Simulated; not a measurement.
# Pb2I2F2, r2SCAN: a self-consistent calculation at fixed positions

Program: an electronic-structure code (development build), plane waves with its own PAW datasets. The cell is strained, with displaced atoms. It was generated, and needn't be a real material.

## Input

Lengths are in Å, energies in eV and positions fractional. Keys for the starting density, mixing and convergence are left out.

```yaml
crystal:
  lattice:
    - [4.228062, -0.06942, -0.049114]
    - [-0.06942, 4.214911, -0.063134]
    - [-0.101998, -0.131113, 8.925895]
  atoms:
    - { symbol: Pb, position: [0.295076, 0.325293, 0.130837] }
    - { symbol: Pb, position: [0.757868, 0.816031, 0.850013] }
    - { symbol: I, position: [0.190981, 0.303401, 0.629036] }
    - { symbol: I, position: [0.770771, 0.777535, 0.335951] }
    - { symbol: F, position: [0.700244, 0.290308, 0.003621] }
    - { symbol: F, position: [0.137479, 0.752414, 0.985356] }
kpoints:
  mp_grid: { grid: [4, 4, 2], shift: [0.0, 0.5, 0.0] }
magnetization:
  spin_polarized: false
scf:
  occupations: { method: gaussian, width: 0.0277 }
  lower_state_search: "off"
hamiltonian:
  pseudopotentials: { kind: paw }
  xc: r2scan
basis:
  ecutwfc: 500
```

## Result

- Free energy: -40520.0404 eV per cell, -6753.3401 eV per atom (its zero depends on the PAW datasets)
- Energy extrapolated to zero smearing: -40520.0404 eV per cell
- Valence electrons: 76
- k-points at the start of the run: 16
- Spin: not polarised

Electrons near each atom are the smooth valence density's integral over a sphere (radii in Å: Pb 1.40, I 1.40, F 0.96). The spheres may overlap, only waves up to 11 Å⁻¹ are summed, and the values aren't ionic charges.

| Atom | Electrons |
|---|---|
| Pb 1 | 11.89 |
| Pb 2 | 11.93 |
| I 3 | 15.07 |
| I 4 | 15.09 |
| F 5 | 6.78 |
| F 6 | 6.79 |

Long-wave Fourier components of the smooth valence density, as its integral over the cell times exp(-iG·r), in electrons:

| h k l | d, Å | Re | Im |
|---|---|---|---|
| 0 0 1 | 8.921 | 10.5 | -0.68 |
| 0 0 2 | 4.460 | 1.55 | -1.21 |
| 1 0 0 | 4.226 | 6.19 | 2.34 |
| 0 1 0 | 4.212 | -3.99 | 0.95 |
| 1 0 -1 | 3.854 | -8.57 | -2.23 |
| 0 1 -1 | 3.854 | -5.59 | -0.08 |
| 1 0 1 | 3.784 | 2.11 | 6.50 |
| 0 1 1 | 3.765 | 4.72 | 2.61 |
| 0 1 -2 | 3.110 | 31.1 | -17.4 |
| 1 0 -2 | 3.105 | 33.5 | -5.58 |
| 1 -1 0 | 3.034 | 23.5 | 4.61 |
| 1 0 2 | 3.032 | -30.7 | -4.44 |
| 0 1 2 | 3.017 | -35.5 | 5.41 |
| 0 0 3 | 2.974 | 15.5 | 4.80 |

This state isn't known to be the ground state.
